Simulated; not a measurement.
# GaTiFe2, HSE06: a self-consistent calculation at fixed positions

Program: an electronic-structure code (development build), plane waves with its own PAW datasets. The cell matches entry 1524873 of the Crystallography Open Database, at 1.047 times its volume per atom.

## Input

Lengths are in Å, energies in eV and positions fractional. Keys for the starting density, mixing and convergence are left out.

```yaml
crystal:
  lattice:
    - [0.0, 2.97256, 2.97256]
    - [2.97256, 0.0, 2.97256]
    - [2.97256, 2.97256, 0.0]
  atoms:
    - { symbol: Ga, position: [0.0, 0.0, 0.0] }
    - { symbol: Ti, position: [0.5, 0.5, 0.5], spin: 1.0 }
    - { symbol: Fe, position: [0.25, 0.25, 0.25], spin: 4.0 }
    - { symbol: Fe, position: [0.75, 0.75, 0.75], spin: 4.0 }
kpoints:
  mp_grid: { grid: [5, 5, 5], shift: [0, 0, 0] }
magnetization:
  spin_polarized: true
scf:
  occupations: { method: fermi_dirac }
hamiltonian:
  pseudopotentials: { kind: paw }
  xc: hse06
basis:
  ecutwfc: 420
```

## Result

- Free energy: -15241.2381 eV per cell, -3810.3095 eV per atom (its zero depends on the PAW datasets)
- Energy extrapolated to zero smearing: -15241.2066 eV per cell
- Valence electrons: 57
- k-points at the start of the run: 10
- Spin: collinear
- Total spin moment of the cell: about 4.0 μB

Electrons near each atom are the smooth valence density's integral over a sphere (radii in Å: Ga 1.40, Ti 1.40, Fe 1.40). The spheres may overlap, only waves up to 11 Å⁻¹ are summed, and the values aren't ionic charges. The spin moments are the program's own, from other spheres that don't overlap.

| Atom | Electrons | Spin moment, μB |
|---|---|---|
| Ga 1 | 12.60 | -0.04 |
| Ti 2 | 11.21 | -1.15 |
| Fe 3 | 15.85 | 2.90 |
| Fe 4 | 15.85 | 2.90 |

Long-wave Fourier components of the smooth valence density, as the integral over the cell of the density times exp(-iG·r), in electrons:

| h k l | d, Å | Re | Im |
|---|---|---|---|
| 0 0 1 | 3.432 | 1.69 | 0.00 |
| 0 1 0 | 3.432 | 1.71 | 0.00 |
| 1 0 0 | 3.432 | 1.69 | 0.00 |
| 1 1 1 | 3.432 | 1.69 | 0.00 |
| 0 1 1 | 2.973 | -6.40 | 0.00 |
| 1 0 1 | 2.973 | -6.40 | 0.00 |
| 1 1 0 | 2.973 | -6.40 | 0.00 |
| 0 1 -1 | 2.102 | 29.7 | 0.00 |
| 1 0 -1 | 2.102 | 29.9 | 0.00 |
| 1 1 2 | 2.102 | 29.9 | 0.00 |
| 1 2 1 | 2.102 | 29.7 | 0.00 |
| 1 -1 0 | 2.102 | 29.7 | 0.00 |
| 2 1 1 | 2.102 | 29.9 | 0.00 |
| 0 1 2 | 1.792 | 2.25 | 0.00 |

This state isn't known to be the ground state.
